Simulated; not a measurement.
# SmZn, PBE: a self-consistent calculation at fixed positions

Program: an electronic-structure code (development build), plane waves with its own PAW datasets. The cell is a known structure type with other elements put in, then strained and with its atoms displaced. It was generated, and needn't be a real material.

## Input

Lengths are in Å, energies in eV and positions fractional. Keys for the starting density, mixing and convergence are left out.

```yaml
crystal:
  lattice:
    - [3.621623, -0.0043, -0.006372]
    - [-0.0043, 3.602098, 0.003406]
    - [-0.006372, 0.003406, 3.606971]
  atoms:
    - { symbol: Sm, position: [0.945062, 0.952174, 0.940046] }
    - { symbol: Zn, position: [0.454538, 0.582555, 0.472787] }
kpoints:
  mp_grid: { grid: [5, 5, 5], shift: [0.5, 0.0, 0.0] }
magnetization:
  spin_polarized: false
scf:
  occupations: { method: fermi_dirac }
  lower_state_search: "off"
hamiltonian:
  pseudopotentials: { kind: paw }
  xc: pbe
basis:
  ecutwfc: 420
```

## Result

- Free energy: -11559.4014 eV per cell, -5779.7007 eV per atom (its zero depends on the PAW datasets)
- Energy extrapolated to zero smearing: -11559.0228 eV per cell
- Valence electrons: 28
- k-points at the start of the run: 63
- Spin: not polarised

Electrons near each atom are the smooth valence density's integral over a sphere (radii in Å: Sm 1.40, Zn 1.40). The spheres may overlap, only waves up to 11 Å⁻¹ are summed, and the values aren't ionic charges.

| Atom | Electrons |
|---|---|
| Sm 1 | 13.74 |
| Zn 2 | 11.27 |

Long-wave Fourier components of the smooth valence density, as its integral over the cell times exp(-iG·r), in electrons:

| h k l | d, Å | Re | Im |
|---|---|---|---|
| 1 0 0 | 3.622 | 0.64 | 0.82 |
| 0 0 1 | 3.607 | 0.26 | 2.16 |
| 0 1 0 | 3.602 | 1.60 | 7.65 |
| 1 0 -1 | 2.560 | 14.9 | 0.64 |
| 1 -1 0 | 2.557 | 12.6 | 5.82 |
| 0 1 1 | 2.551 | 12.8 | 1.94 |
| 1 0 1 | 2.551 | 12.3 | 8.15 |
| 1 1 0 | 2.551 | 13.2 | 2.60 |
| 0 1 -1 | 2.546 | 13.1 | -5.39 |
| 1 -1 -1 | 2.090 | 0.04 | -5.69 |
| 1 1 -1 | 2.084 | -0.62 | 4.04 |
| 1 -1 1 | 2.082 | 1.42 | -3.12 |
| 1 1 1 | 2.082 | -3.58 | 5.16 |
| 2 0 0 | 1.811 | 8.13 | 5.82 |

This state isn't known to be the ground state.
